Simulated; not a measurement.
# YNaS2, PBE with spin-orbit coupling: a self-consistent calculation at fixed positions

Program: an electronic-structure code (development build), plane waves with its own PAW datasets. The cell is a known structure type with other elements put in, at an estimated volume, with no exact symmetry. It was generated, and needn't be a real material.

## Input

Lengths are in Å, energies in eV and positions fractional. Keys for the starting density, mixing and convergence are left out.

```yaml
crystal:
  lattice:
    - [3.8343386, 0.00536665, -0.00142058]
    - [-1.91252149, 3.32967909, 0.00911165]
    - [-1.91799471, 1.12432609, 6.48358165]
  atoms:
    - { symbol: "Y", position: [0.482609, 0.465, 0.488186] }
    - { symbol: Na, position: [0.0152, 0.983585, 0.982232] }
    - { symbol: S, position: [0.229723, 0.721135, 0.727624] }
    - { symbol: S, position: [0.769486, 0.221563, 0.283671] }
kpoints:
  mp_grid: { grid: [6, 6, 3], shift: [0.0, 0.0, 0.0] }
magnetization:
  noncollinear: true
  spin_orbit: true
scf:
  occupations: { method: fermi_dirac }
hamiltonian:
  pseudopotentials: { kind: paw_fr }
  xc: pbe
basis:
  ecutwfc: 420
```

## Result

- Free energy: -7147.1115 eV per cell, -1786.7779 eV per atom (its zero depends on the PAW datasets)
- Energy extrapolated to zero smearing: -7147.1115 eV per cell
- Valence electrons: 32
- k-points at the start of the run: 56
- Spin: spinor wavefunctions, with every site's spin moment under 0.01 μB

Electrons near each atom are the smooth valence density's integral over a sphere (radii in Å: Y 1.40, Na 1.40, S 1.32). The spheres may overlap, only waves up to 11 Å⁻¹ are summed, and the values aren't ionic charges.

| Atom | Electrons |
|---|---|
| Y 1 | 9.03 |
| Na 2 | 8.32 |
| S 3 | 5.47 |
| S 4 | 5.53 |

Long-wave Fourier components of the smooth valence density, as its integral over the cell times exp(-iG·r), in electrons:

| h k l | d, Å | Re | Im |
|---|---|---|---|
| 0 0 1 | 6.480 | -2.64 | 0.35 |
| 0 1 0 | 3.282 | 1.22 | -0.56 |
| 1 0 0 | 3.281 | 1.93 | -1.29 |
| 1 -1 -1 | 3.274 | 1.24 | -1.10 |
| 0 0 2 | 3.240 | 6.63 | 2.80 |
| 0 1 1 | 3.157 | 6.20 | 2.24 |
| 1 0 -1 | 3.146 | 6.31 | -1.43 |
| 1 -1 0 | 3.138 | 6.43 | -0.92 |
| 1 0 1 | 2.748 | 15.4 | 0.81 |
| 1 -1 -2 | 2.745 | 14.8 | -4.30 |
| 0 1 -1 | 2.742 | 15.5 | 1.60 |
| 0 1 2 | 2.537 | 3.22 | 0.59 |
| 1 0 -2 | 2.526 | 2.50 | -1.72 |
| 1 -1 1 | 2.521 | 3.03 | -0.62 |

This state isn't known to be the ground state.
